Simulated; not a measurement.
# Ga6Hf4, HSE06: a self-consistent calculation at fixed positions

Program: an electronic-structure code (development build), plane waves with its own PAW datasets. The cell is a crystal's, with a point defect. It was generated, and needn't be a real material.

## Input

Lengths are in Å, energies in eV and positions fractional. Keys for the starting density, mixing and convergence are left out.

```yaml
crystal:
  lattice:
    - [-4.530372, -0.001046, 2.580545]
    - [4.697883, -0.013748, 2.868364]
    - [0.074549, 7.056924, 2.706031]
  atoms:
    - { symbol: Ga, position: [0.663124, 0.601758, 0.018427] }
    - { symbol: Ga, position: [0.360884, 0.847514, 0.530783] }
    - { symbol: Hf, position: [0.739109, 0.118076, 0.094275] }
    - { symbol: Hf, position: [0.200802, 0.83235, 0.875497] }
    - { symbol: Hf, position: [0.862792, 0.993274, 0.601648] }
    - { symbol: Ga, position: [0.632049, 0.47832, 0.387597] }
    - { symbol: Ga, position: [0.173447, 0.566128, 0.290546] }
    - { symbol: Hf, position: [0.769632, 0.41448, 0.758841] }
    - { symbol: Ga, position: [0.335042, 0.480073, 0.694781] }
    - { symbol: Ga, position: [0.185664, 0.075983, 0.291327] }
kpoints:
  mp_grid: { grid: [3, 2, 2], shift: [0, 0, 0] }
magnetization:
  spin_polarized: false
scf:
  occupations: { method: fermi_dirac, width: 0.1257 }
hamiltonian:
  pseudopotentials: { kind: paw }
  xc: hse06
basis:
  ecutwfc: 420
```

## Result

The hybrid ran on the mesh above. Its free energy and density were then corrected to a 4×4×3 mesh, by adding the change that a PBE run showed between the two meshes.

- Free energy: -85584.6013 eV per cell, -8558.4601 eV per atom (its zero depends on the PAW datasets)
- Valence electrons: 182
- k-points at the start of the run: 8
- Spin: not polarised

Electrons near each atom are the smooth valence density's integral over a sphere (radii in Å: Ga 1.40, Hf 1.40). The spheres may overlap, only waves up to 11 Å⁻¹ are summed, and the values aren't ionic charges.

| Atom | Electrons |
|---|---|
| Ga 1 | 12.47 |
| Ga 2 | 12.80 |
| Hf 3 | 23.89 |
| Hf 4 | 24.16 |
| Hf 5 | 24.18 |
| Ga 6 | 12.05 |
| Ga 7 | 12.11 |
| Hf 8 | 24.48 |
| Ga 9 | 12.75 |
| Ga 10 | 12.33 |

Long-wave Fourier components of the smooth valence density, as its integral over the cell times exp(-iG·r), in electrons:

| h k l | d, Å | Re | Im |
|---|---|---|---|
| 0 0 1 | 7.064 | -0.28 | 22.9 |
| 1 -1 0 | 4.607 | -16.7 | -5.99 |
| 0 1 0 | 4.568 | 5.03 | 6.12 |
| 0 1 1 | 4.552 | -12.6 | -8.38 |
| 1 0 0 | 4.346 | 5.30 | 18.2 |
| 1 0 1 | 4.338 | -8.16 | 16.9 |
| 1 -1 1 | 3.864 | -9.10 | -19.2 |
| 1 -1 -1 | 3.855 | -31.7 | -6.19 |
| 0 0 2 | 3.532 | -10.7 | -7.59 |
| 0 1 -1 | 3.378 | 9.88 | 6.14 |
| 0 1 2 | 3.358 | 9.54 | -7.66 |
| 1 0 -1 | 3.282 | 5.10 | 4.63 |
| 1 0 2 | 3.272 | 26.9 | 16.2 |
| 1 -1 2 | 2.807 | 52.3 | 2.59 |

This state isn't known to be the ground state.
